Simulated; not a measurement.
# O6Sr2CuCa, PBE: a self-consistent calculation at fixed positions

Program: an electronic-structure code (development build), plane waves with its own PAW datasets. The cell is a slab in vacuum. It was generated, and needn't be a real material.

## Input

Lengths are in Å, energies in eV and positions fractional. Keys for the starting density, mixing and convergence are left out.

```yaml
crystal:
  lattice:
    - [5.939966, 0.0, 0.0]
    - [2.643455, -5.023855, 0.0]
    - [0.0, 0.0, 19.76358797]
  atoms:
    - { symbol: O, position: [0.660094, 0.111534, 0.456147] }
    - { symbol: O, position: [0.889029, 0.516095, 0.59148775] }
    - { symbol: Sr, position: [0.888057, 0.017152, 0.58435749] }
    - { symbol: Sr, position: [0.592984, 0.67065, 0.45839443] }
    - { symbol: O, position: [0.105816, 0.115797, 0.46807033] }
    - { symbol: O, position: [0.079113, 0.619649, 0.45854744] }
    - { symbol: O, position: [0.386472, 0.539953, 0.5718643] }
    - { symbol: O, position: [0.432631, 0.043016, 0.59227853] }
    - { symbol: Cu, position: [0.265873, 0.294569, 0.51861527] }
    - { symbol: Ca, position: [0.955085, 0.959082, 0.40772147] }
kpoints:
  mp_grid: { grid: [4, 4, 1], shift: [0.0, 0.5, 0.0] }
magnetization:
  spin_polarized: false
scf:
  occupations: { method: fermi_dirac }
hamiltonian:
  pseudopotentials: { kind: paw }
  xc: pbe
basis:
  ecutwfc: 420
```

## Result

- Free energy: -18929.5345 eV per cell, -1892.9534 eV per atom (its zero depends on the PAW datasets)
- Energy extrapolated to zero smearing: -18929.3421 eV per cell
- Valence electrons: 85
- k-points at the start of the run: 8
- Spin: not polarised

Electrons near each atom are the smooth valence density's integral over a sphere (radii in Å: O 0.95, Sr 1.40, Cu 1.40, Ca 1.40). The spheres may overlap, only waves up to 11 Å⁻¹ are summed, and the values aren't ionic charges.

| Atom | Electrons |
|---|---|
| O 1 | 5.62 |
| O 2 | 5.28 |
| Sr 3 | 7.91 |
| Sr 4 | 7.94 |
| O 5 | 5.61 |
| O 6 | 5.55 |
| O 7 | 5.32 |
| O 8 | 5.36 |
| Cu 9 | 18.63 |
| Ca 10 | 9.71 |

Long-wave Fourier components of the smooth valence density, as its integral over the cell times exp(-iG·r), in electrons:

| h k l | d, Å | Re | Im |
|---|---|---|---|
| 0 0 1 | 19.764 | -77.6 | 4.21 |
| 0 0 2 | 9.882 | 58.2 | -6.30 |
| 0 0 3 | 6.588 | -33.2 | 5.15 |
| 1 0 0 | 5.257 | 6.68 | -9.92 |
| 1 0 1 | 5.080 | -2.71 | 7.02 |
| 1 0 -1 | 5.080 | -7.94 | 14.4 |
| 0 1 0 | 5.024 | 5.28 | -11.9 |
| 1 1 0 | 4.966 | -9.01 | 11.1 |
| 0 0 4 | 4.941 | 10.1 | -1.12 |
| 0 1 1 | 4.869 | 0.28 | 8.41 |
| 0 1 -1 | 4.869 | -7.64 | 15.8 |
| 1 1 1 | 4.816 | 10.2 | -15.8 |
| 1 1 -1 | 4.816 | 8.86 | -4.54 |
| 1 0 2 | 4.641 | -3.31 | -6.51 |

This state isn't known to be the ground state.
